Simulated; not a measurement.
# F5Eu, PBE: a self-consistent calculation at fixed positions

Program: an electronic-structure code (development build), plane waves with its own PAW datasets. The cell is disordered. It was generated, and needn't be a real material.

## Input

Lengths are in Å, energies in eV and positions fractional. Keys for the starting density, mixing and convergence are left out.

```yaml
crystal:
  lattice:
    - [4.894022, 0.8958, 0.086766]
    - [0.017592, 3.902197, -0.481207]
    - [-0.231324, 0.372706, 4.596323]
  atoms:
    - { symbol: F, position: [0.379053, 0.965524, 0.721836] }
    - { symbol: F, position: [0.046038, 0.777637, 0.57242] }
    - { symbol: Eu, position: [0.55228, 0.533274, 0.211447] }
    - { symbol: F, position: [0.986052, 0.966063, 0.044694] }
    - { symbol: F, position: [0.052424, 0.495911, 0.891012] }
    - { symbol: F, position: [0.082228, 0.240548, 0.537333] }
kpoints:
  mp_grid: { grid: [4, 5, 4], shift: [0.5, 0.0, 0.5] }
magnetization:
  spin_polarized: false
scf:
  occupations: { method: fermi_dirac }
  lower_state_search: "off"
hamiltonian:
  pseudopotentials: { kind: paw }
  xc: pbe
basis:
  ecutwfc: 420
```

## Result

- Free energy: -12793.4208 eV per cell, -2132.2368 eV per atom (its zero depends on the PAW datasets)
- Energy extrapolated to zero smearing: -12792.8996 eV per cell
- Valence electrons: 52
- k-points at the start of the run: 40
- Spin: not polarised

Electrons near each atom are the smooth valence density's integral over a sphere (radii in Å: F 0.96, Eu 1.40). The spheres may overlap, only waves up to 11 Å⁻¹ are summed, and the values aren't ionic charges.

| Atom | Electrons |
|---|---|
| F 1 | 6.61 |
| F 2 | 6.49 |
| Eu 3 | 14.38 |
| F 4 | 6.54 |
| F 5 | 6.50 |
| F 6 | 6.49 |

Long-wave Fourier components of the smooth valence density, as its integral over the cell times exp(-iG·r), in electrons:

| h k l | d, Å | Re | Im |
|---|---|---|---|
| 1 0 0 | 4.894 | 7.26 | -6.72 |
| 0 0 1 | 4.613 | 1.15 | 0.54 |
| 0 1 0 | 3.864 | -3.89 | 4.81 |
| 1 0 -1 | 3.373 | -11.5 | -5.94 |
| 1 0 1 | 3.340 | 8.13 | 15.3 |
| 1 1 0 | 3.340 | 5.83 | -6.74 |
| 0 1 -1 | 3.021 | -3.47 | -8.50 |
| 0 1 1 | 2.906 | -3.24 | 11.5 |
| 1 -1 0 | 2.797 | 7.02 | -3.28 |
| 1 1 -1 | 2.759 | 5.20 | 17.0 |
| 1 1 1 | 2.654 | 1.75 | -11.4 |
| 2 0 0 | 2.447 | 21.2 | -8.49 |
| 1 -1 1 | 2.416 | 3.09 | -14.0 |
| 1 -1 -1 | 2.368 | 0.31 | 16.2 |

This state isn't known to be the ground state.
